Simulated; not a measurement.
# Tl8Zr4S12Ag, r2SCAN: a self-consistent calculation at fixed positions

Program: an electronic-structure code (development build), plane waves with its own PAW datasets. The cell is a crystal's, with a point defect. It was generated, and needn't be a real material.

## Input

Lengths are in Å, energies in eV and positions fractional. Keys for the starting density, mixing and convergence are left out.

```yaml
crystal:
  lattice:
    - [7.733594, -0.20205, 0.029902]
    - [-0.192205, 7.65799, 0.128646]
    - [-1.267693, 0.208182, 10.209335]
  atoms:
    - { symbol: Tl, position: [0.063041, 0.133872, 0.668258] }
    - { symbol: Tl, position: [0.058446, 0.628268, 0.655507] }
    - { symbol: Tl, position: [0.92912, 0.371602, 0.340635] }
    - { symbol: Tl, position: [0.944208, 0.865841, 0.342303] }
    - { symbol: Tl, position: [0.746504, 0.136576, 0.996913] }
    - { symbol: Tl, position: [0.744329, 0.632701, 0.996027] }
    - { symbol: Tl, position: [0.248202, 0.369138, 0.997666] }
    - { symbol: Tl, position: [0.255938, 0.871625, 0.00394] }
    - { symbol: Zr, position: [0.421535, 0.124717, 0.343087] }
    - { symbol: Zr, position: [0.427036, 0.622114, 0.341123] }
    - { symbol: Zr, position: [0.578306, 0.360497, 0.666838] }
    - { symbol: Zr, position: [0.58832, 0.874819, 0.664664] }
    - { symbol: S, position: [0.14054, 0.11289, 0.185072] }
    - { symbol: S, position: [0.125862, 0.622122, 0.191284] }
    - { symbol: S, position: [0.870096, 0.377511, 0.803831] }
    - { symbol: S, position: [0.8655, 0.876236, 0.804848] }
    - { symbol: S, position: [0.457602, 0.124798, 0.794521] }
    - { symbol: S, position: [0.455449, 0.626655, 0.785045] }
    - { symbol: S, position: [0.538816, 0.383666, 0.220721] }
    - { symbol: S, position: [0.541986, 0.874603, 0.202887] }
    - { symbol: S, position: [0.689003, 0.126284, 0.499232] }
    - { symbol: S, position: [0.676096, 0.626893, 0.517072] }
    - { symbol: S, position: [0.309582, 0.365622, 0.476429] }
    - { symbol: S, position: [0.30296, 0.875997, 0.472405] }
    - { symbol: Ag, position: [0.2209, 0.389601, 0.732793] }
kpoints:
  mp_grid: { grid: [3, 3, 2], shift: [0.0, 0.0, 0.5] }
magnetization:
  spin_polarized: false
scf:
  occupations: { method: fermi_dirac }
  lower_state_search: "off"
hamiltonian:
  pseudopotentials: { kind: paw }
  xc: r2scan
basis:
  ecutwfc: 500
```

## Result

- Free energy: -126945.7800 eV per cell, -5077.8312 eV per atom (its zero depends on the PAW datasets)
- Energy extrapolated to zero smearing: -126945.7064 eV per cell
- Valence electrons: 243
- k-points at the start of the run: 9
- Spin: not polarised

Electrons near each atom are the smooth valence density's integral over a sphere (radii in Å: Tl 1.40, Zr 1.40, S 1.32, Ag 1.40). The spheres may overlap, only waves up to 11 Å⁻¹ are summed, and the values aren't ionic charges.

| Atom | Electrons |
|---|---|
| Tl 1 | 11.40 |
| Tl 2 | 11.39 |
| Tl 3 | 11.18 |
| Tl 4 | 11.20 |
| Tl 5 | 11.20 |
| Tl 6 | 11.19 |
| Tl 7 | 11.23 |
| Tl 8 | 11.22 |
| Zr 9 | 10.02 |
| Zr 10 | 9.97 |
| Zr 11 | 9.99 |
| Zr 12 | 9.94 |
| S 13 | 5.33 |
| S 14 | 5.31 |
| S 15 | 5.38 |
| S 16 | 5.37 |
| S 17 | 5.45 |
| S 18 | 5.46 |
| S 19 | 5.44 |
| S 20 | 5.37 |
| S 21 | 5.45 |
| S 22 | 5.48 |
| S 23 | 5.49 |
| S 24 | 5.46 |
| Ag 25 | 18.58 |

Long-wave Fourier components of the smooth valence density, as the integral over the cell of the density times exp(-iG·r), in electrons:

| h k l | d, Å | Re | Im |
|---|---|---|---|
| 0 0 1 | 10.210 | -11.4 | 18.2 |
| 1 0 0 | 7.672 | -5.93 | -16.7 |
| 0 1 0 | 7.647 | -13.4 | -12.0 |
| 1 0 -1 | 6.514 | -0.28 | -2.75 |
| 0 1 1 | 6.223 | 14.5 | -11.7 |
| 0 1 -1 | 6.023 | -10.0 | 13.8 |
| 1 0 1 | 5.813 | 6.20 | 5.02 |
| 1 -1 0 | 5.547 | 7.89 | 12.8 |
| 1 1 0 | 5.294 | -13.3 | 10.1 |
| 1 -1 -1 | 5.116 | 15.3 | -9.02 |
| 0 0 2 | 5.105 | -20.8 | -0.16 |
| 1 1 -1 | 4.815 | 11.7 | 10.9 |
| 1 -1 1 | 4.663 | -16.6 | 8.27 |
| 1 1 1 | 4.592 | -9.84 | -16.6 |

This state isn't known to be the ground state.
